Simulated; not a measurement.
# Ca2Au4Ge4, PBE: a self-consistent calculation at fixed positions

Program: an electronic-structure code (development build), plane waves with its own PAW datasets. The cell is a crystal's, with a point defect. It was generated, and needn't be a real material.

## Input

Lengths are in Å, energies in eV and positions fractional. Keys for the starting density, mixing and convergence are left out.

```yaml
crystal:
  lattice:
    - [-2.271389, 6.894712, 5.454263]
    - [4.48416, 0.011224, -0.039965]
    - [2.293836, 2.13046, -5.226579]
  atoms:
    - { symbol: Ca, position: [2.2e-05, 4.6e-05, 0.076527] }
    - { symbol: Ca, position: [0.514949, 0.044333, 0.50128] }
    - { symbol: Au, position: [0.383991, 0.220236, 0.874852] }
    - { symbol: Ge, position: [0.893714, 0.261296, 0.397576] }
    - { symbol: Au, position: [0.103728, 0.744761, 0.603873] }
    - { symbol: Au, position: [0.627829, 0.728932, 0.138099] }
    - { symbol: Ge, position: [0.228324, 0.411394, 0.452123] }
    - { symbol: Au, position: [0.676261, 0.366159, 0.912374] }
    - { symbol: Ge, position: [0.303121, 0.621723, 0.063007] }
    - { symbol: Ge, position: [0.828464, 0.609593, 0.609237] }
kpoints:
  mp_grid: { grid: [2, 5, 4], shift: [0.5, 0.0, 0.5] }
magnetization:
  spin_polarized: false
scf:
  occupations: { method: fermi_dirac }
  lower_state_search: "off"
hamiltonian:
  pseudopotentials: { kind: paw }
  xc: pbe
basis:
  ecutwfc: 420
```

## Result

- Free energy: -73413.9289 eV per cell, -7341.3929 eV per atom (its zero depends on the PAW datasets)
- Energy extrapolated to zero smearing: -73413.8694 eV per cell
- Valence electrons: 152
- k-points at the start of the run: 20
- Spin: not polarised

Electrons near each atom are the smooth valence density's integral over a sphere (radii in Å: Ca 1.40, Au 1.40, Ge 1.40). The spheres may overlap, only waves up to 11 Å⁻¹ are summed, and the values aren't ionic charges.

| Atom | Electrons |
|---|---|
| Ca 1 | 8.41 |
| Ca 2 | 8.34 |
| Au 3 | 18.02 |
| Ge 4 | 12.81 |
| Au 5 | 17.97 |
| Au 6 | 17.89 |
| Ge 7 | 13.08 |
| Au 8 | 18.06 |
| Ge 9 | 13.00 |
| Ge 10 | 13.13 |

Long-wave Fourier components of the smooth valence density, as its integral over the cell times exp(-iG·r), in electrons:

| h k l | d, Å | Re | Im |
|---|---|---|---|
| 1 0 0 | 8.442 | -5.33 | 1.17 |
| 0 0 1 | 5.404 | 2.37 | 5.85 |
| 1 0 -1 | 5.258 | -39.0 | 6.55 |
| 2 0 0 | 4.221 | -13.3 | -2.97 |
| 1 -1 -1 | 4.151 | -24.1 | 6.04 |
| 0 1 0 | 4.098 | -22.9 | -0.31 |
| 1 0 1 | 4.070 | -27.9 | 4.32 |
| 0 1 1 | 3.947 | 9.03 | -7.31 |
| 1 -1 0 | 3.908 | -0.69 | -11.7 |
| 2 0 -1 | 3.888 | -1.11 | -0.62 |
| 2 -1 -1 | 3.537 | 1.21 | 9.05 |
| 1 1 0 | 3.499 | 0.96 | 7.45 |
| 1 1 1 | 3.188 | 4.44 | -11.5 |
| 2 -1 0 | 3.170 | 7.16 | 1.29 |

This state isn't known to be the ground state.
